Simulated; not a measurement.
# Er4P8Cu4, r2SCAN: a self-consistent calculation at fixed positions

Program: an electronic-structure code (development build), plane waves with its own PAW datasets. The cell is strained, with displaced atoms. It was generated, and needn't be a real material.

## Input

Lengths are in Å, energies in eV and positions fractional. Keys for the starting density, mixing and convergence are left out.

```yaml
crystal:
  lattice:
    - [3.704176, -0.070793, -0.022359]
    - [-0.364458, 19.561356, 0.207676]
    - [-0.028113, 0.040353, 3.663761]
  atoms:
    - { symbol: Er, position: [0.241992, 0.124464, 0.711691] }
    - { symbol: Er, position: [0.275965, 0.637517, 0.732932] }
    - { symbol: Er, position: [0.72833, 0.871108, 0.210915] }
    - { symbol: Er, position: [0.63677, 0.38349, 0.176303] }
    - { symbol: P, position: [0.261516, 0.005326, 0.233139] }
    - { symbol: P, position: [0.117132, 0.486465, 0.21463] }
    - { symbol: P, position: [0.679772, 0.995612, 0.776604] }
    - { symbol: P, position: [0.740586, 0.511023, 0.796621] }
    - { symbol: Cu, position: [0.214972, 0.232427, 0.276769] }
    - { symbol: Cu, position: [0.247128, 0.74586, 0.294795] }
    - { symbol: Cu, position: [0.802107, 0.754778, 0.708185] }
    - { symbol: Cu, position: [0.746401, 0.253651, 0.73287] }
    - { symbol: P, position: [0.233443, 0.335144, 0.737428] }
    - { symbol: P, position: [0.289988, 0.816747, 0.823762] }
    - { symbol: P, position: [0.766265, 0.655698, 0.268033] }
    - { symbol: P, position: [0.740204, 0.163685, 0.310101] }
kpoints:
  mp_grid: { grid: [5, 1, 5], shift: [0.0, 0.5, 0.0] }
magnetization:
  spin_polarized: false
scf:
  occupations: { method: fermi_dirac }
  lower_state_search: standard
hamiltonian:
  pseudopotentials: { kind: paw }
  xc: r2scan
basis:
  ecutwfc: 500
```

## Result

- Free energy: -80994.4825 eV per cell, -5062.1552 eV per atom (its zero depends on the PAW datasets)
- Energy extrapolated to zero smearing: -80993.7922 eV per cell
- Valence electrons: 204
- k-points at the start of the run: 13
- Spin: not polarised

Electrons near each atom are the smooth valence density's integral over a sphere (radii in Å: Er 1.40, P 1.39, Cu 1.40). The spheres may overlap, only waves up to 11 Å⁻¹ are summed, and the values aren't ionic charges.

| Atom | Electrons |
|---|---|
| Er 1 | 20.27 |
| Er 2 | 20.26 |
| Er 3 | 20.16 |
| Er 4 | 20.26 |
| P 5 | 4.47 |
| P 6 | 4.65 |
| P 7 | 4.47 |
| P 8 | 4.59 |
| Cu 9 | 18.97 |
| Cu 10 | 19.17 |
| Cu 11 | 19.14 |
| Cu 12 | 18.81 |
| P 13 | 4.81 |
| P 14 | 5.21 |
| P 15 | 4.84 |
| P 16 | 5.06 |

Long-wave Fourier components of the smooth valence density, as its integral over the cell times exp(-iG·r), in electrons:

| h k l | d, Å | Re | Im |
|---|---|---|---|
| 0 1 0 | 19.547 | 1.16 | 2.54 |
| 0 2 0 | 9.774 | -66.3 | -3.73 |
| 0 3 0 | 6.516 | -4.84 | -8.87 |
| 0 4 0 | 4.887 | 0.59 | 12.1 |
| 0 5 0 | 3.909 | 7.69 | -6.01 |
| 1 0 0 | 3.702 | -6.15 | -3.71 |
| 0 0 1 | 3.663 | -5.53 | 1.73 |
| 1 -1 0 | 3.663 | 7.34 | -5.74 |
| 0 1 1 | 3.614 | -4.59 | -3.59 |
| 1 1 0 | 3.613 | 3.94 | 3.32 |
| 0 1 -1 | 3.587 | -5.17 | -2.21 |
| 1 -2 0 | 3.506 | 48.1 | 15.6 |
| 0 2 1 | 3.454 | 62.1 | 14.3 |
| 1 2 0 | 3.420 | -63.8 | -7.03 |

This state isn't known to be the ground state.
